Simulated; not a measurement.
# Au4In2Ge4, BLYP: a self-consistent calculation at fixed positions

Program: an electronic-structure code (development build), plane waves with its own PAW datasets. The cell is a known structure type with other elements put in, then strained and with its atoms displaced. It was generated, and needn't be a real material.

## Input

Lengths are in Å, energies in eV and positions fractional. Keys for the starting density, mixing and convergence are left out.

```yaml
crystal:
  lattice:
    - [6.890352, -0.009062, 0.009888]
    - [-0.009062, 6.856526, 0.01158]
    - [0.005712, 0.006689, 3.970764]
  atoms:
    - { symbol: Au, position: [0.176264, 0.664533, 0.486307] }
    - { symbol: Au, position: [0.328246, 0.178762, 0.504117] }
    - { symbol: Au, position: [0.842585, 0.321502, 0.501772] }
    - { symbol: Au, position: [0.662622, 0.828386, 0.467671] }
    - { symbol: In, position: [0.010962, 0.994429, 0.972675] }
    - { symbol: In, position: [0.500346, 0.502056, 0.055648] }
    - { symbol: Ge, position: [0.383604, 0.881275, 0.926321] }
    - { symbol: Ge, position: [0.122156, 0.340133, 0.983589] }
    - { symbol: Ge, position: [0.619366, 0.111158, 0.034515] }
    - { symbol: Ge, position: [0.881326, 0.625218, 0.988528] }
kpoints:
  mp_grid: { grid: [3, 3, 5], shift: [0.5, 0.0, 0.0] }
magnetization:
  spin_polarized: false
scf:
  occupations: { method: fermi_dirac, width: 0.0697 }
  lower_state_search: "off"
hamiltonian:
  pseudopotentials: { kind: paw }
  xc: blyp
basis:
  ecutwfc: 420
```

## Result

- Free energy: -81147.9771 eV per cell, -8114.7977 eV per atom (its zero depends on the PAW datasets)
- Energy extrapolated to zero smearing: -81147.9446 eV per cell
- Valence electrons: 158
- k-points at the start of the run: 23
- Spin: not polarised

Electrons near each atom are the smooth valence density's integral over a sphere (radii in Å: Au 1.40, In 1.40, Ge 1.40). The spheres may overlap, only waves up to 11 Å⁻¹ are summed, and the values aren't ionic charges.

| Atom | Electrons |
|---|---|
| Au 1 | 17.85 |
| Au 2 | 17.97 |
| Au 3 | 17.85 |
| Au 4 | 17.93 |
| In 5 | 11.64 |
| In 6 | 11.51 |
| Ge 7 | 13.15 |
| Ge 8 | 13.11 |
| Ge 9 | 13.10 |
| Ge 10 | 12.95 |

Long-wave Fourier components of the smooth valence density, as its integral over the cell times exp(-iG·r), in electrons:

| h k l | d, Å | Re | Im |
|---|---|---|---|
| 1 0 0 | 6.890 | -0.26 | -2.30 |
| 0 1 0 | 6.856 | 2.60 | -1.79 |
| 1 -1 0 | 4.867 | -15.3 | 3.70 |
| 1 1 0 | 4.854 | -20.2 | -3.28 |
| 0 0 1 | 3.971 | 3.83 | -0.67 |
| 2 0 0 | 3.445 | -6.49 | -0.47 |
| 1 0 1 | 3.445 | 7.28 | 5.94 |
| 0 1 1 | 3.441 | 2.29 | 4.18 |
| 1 0 -1 | 3.436 | -5.46 | -3.27 |
| 0 1 -1 | 3.431 | 3.25 | -4.44 |
| 0 2 0 | 3.428 | -14.8 | -1.06 |
| 2 -1 0 | 3.082 | -7.73 | -3.77 |
| 1 1 1 | 3.080 | 12.2 | -2.68 |
| 1 -1 -1 | 3.077 | 6.52 | 0.34 |

This state isn't known to be the ground state.
